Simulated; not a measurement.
# YBaFe2O5, PBE: a self-consistent calculation at fixed positions

Program: an electronic-structure code (development build), plane waves with its own PAW datasets. The cell is strained, with displaced atoms. It was generated, and needn't be a real material.

## Input

Lengths are in Å, energies in eV and positions fractional. Keys for the starting density, mixing and convergence are left out.

```yaml
crystal:
  lattice:
    - [3.97541, -0.000225, -7.0e-05]
    - [-0.000224, 3.955319, 1.2e-05]
    - [-0.000135, 2.2e-05, 7.646995]
  atoms:
    - { symbol: "Y", position: [0.006336, 0.97114, 0.496934] }
    - { symbol: Ba, position: [0.97917, 0.010593, 0.982065] }
    - { symbol: Fe, position: [0.494014, 0.495784, 0.276151] }
    - { symbol: Fe, position: [0.459331, 0.515895, 0.756291] }
    - { symbol: O, position: [0.491135, 0.541837, 0.006843] }
    - { symbol: O, position: [0.579805, 0.027091, 0.282478] }
    - { symbol: O, position: [0.442302, 0.992748, 0.669973] }
    - { symbol: O, position: [0.007481, 0.551248, 0.331634] }
    - { symbol: O, position: [0.959546, 0.519925, 0.675177] }
kpoints:
  mp_grid: { grid: [5, 5, 3], shift: [0.5, 0.5, 0.5] }
magnetization:
  spin_polarized: false
scf:
  occupations: { method: methfessel_paxton, width: 0.0577 }
  lower_state_search: "off"
hamiltonian:
  pseudopotentials: { kind: paw }
  xc: pbe
basis:
  ecutwfc: 420
```

## Result

- Free energy: -21600.3309 eV per cell, -2400.0368 eV per atom (its zero depends on the PAW datasets)
- Energy extrapolated to zero smearing: -21600.3307 eV per cell
- Valence electrons: 83
- k-points at the start of the run: 38
- Spin: not polarised

Electrons near each atom are the smooth valence density's integral over a sphere (radii in Å: Y 1.40, Ba 1.40, Fe 1.40, O 0.95). The spheres may overlap, only waves up to 11 Å⁻¹ are summed, and the values aren't ionic charges.

| Atom | Electrons |
|---|---|
| Y 1 | 9.08 |
| Ba 2 | 7.40 |
| Fe 3 | 15.94 |
| Fe 4 | 15.89 |
| O 5 | 5.61 |
| O 6 | 5.64 |
| O 7 | 5.65 |
| O 8 | 5.68 |
| O 9 | 5.63 |

Long-wave Fourier components of the smooth valence density, as the integral over the cell of the density times exp(-iG·r), in electrons:

| h k l | d, Å | Re | Im |
|---|---|---|---|
| 0 0 1 | 7.647 | -6.85 | 0.21 |
| 1 0 0 | 3.975 | -17.7 | -1.92 |
| 0 1 0 | 3.955 | -18.5 | 4.83 |
| 0 0 2 | 3.824 | -21.2 | 4.00 |
| 1 0 -1 | 3.527 | -11.8 | -0.58 |
| 1 0 1 | 3.527 | -1.58 | 1.40 |
| 0 1 1 | 3.513 | -5.41 | -1.26 |
| 0 1 -1 | 3.513 | -2.13 | -0.77 |
| 1 -1 0 | 2.804 | 16.6 | 2.08 |
| 1 1 0 | 2.804 | 18.1 | 4.40 |
| 1 0 -2 | 2.756 | 25.7 | 2.42 |
| 1 0 2 | 2.756 | 24.1 | 0.53 |
| 0 1 2 | 2.749 | 22.6 | -4.65 |
| 0 1 -2 | 2.749 | 23.0 | 5.68 |

This state isn't known to be the ground state. Spin polarisation was switched off, and a magnetic state may lie much lower.
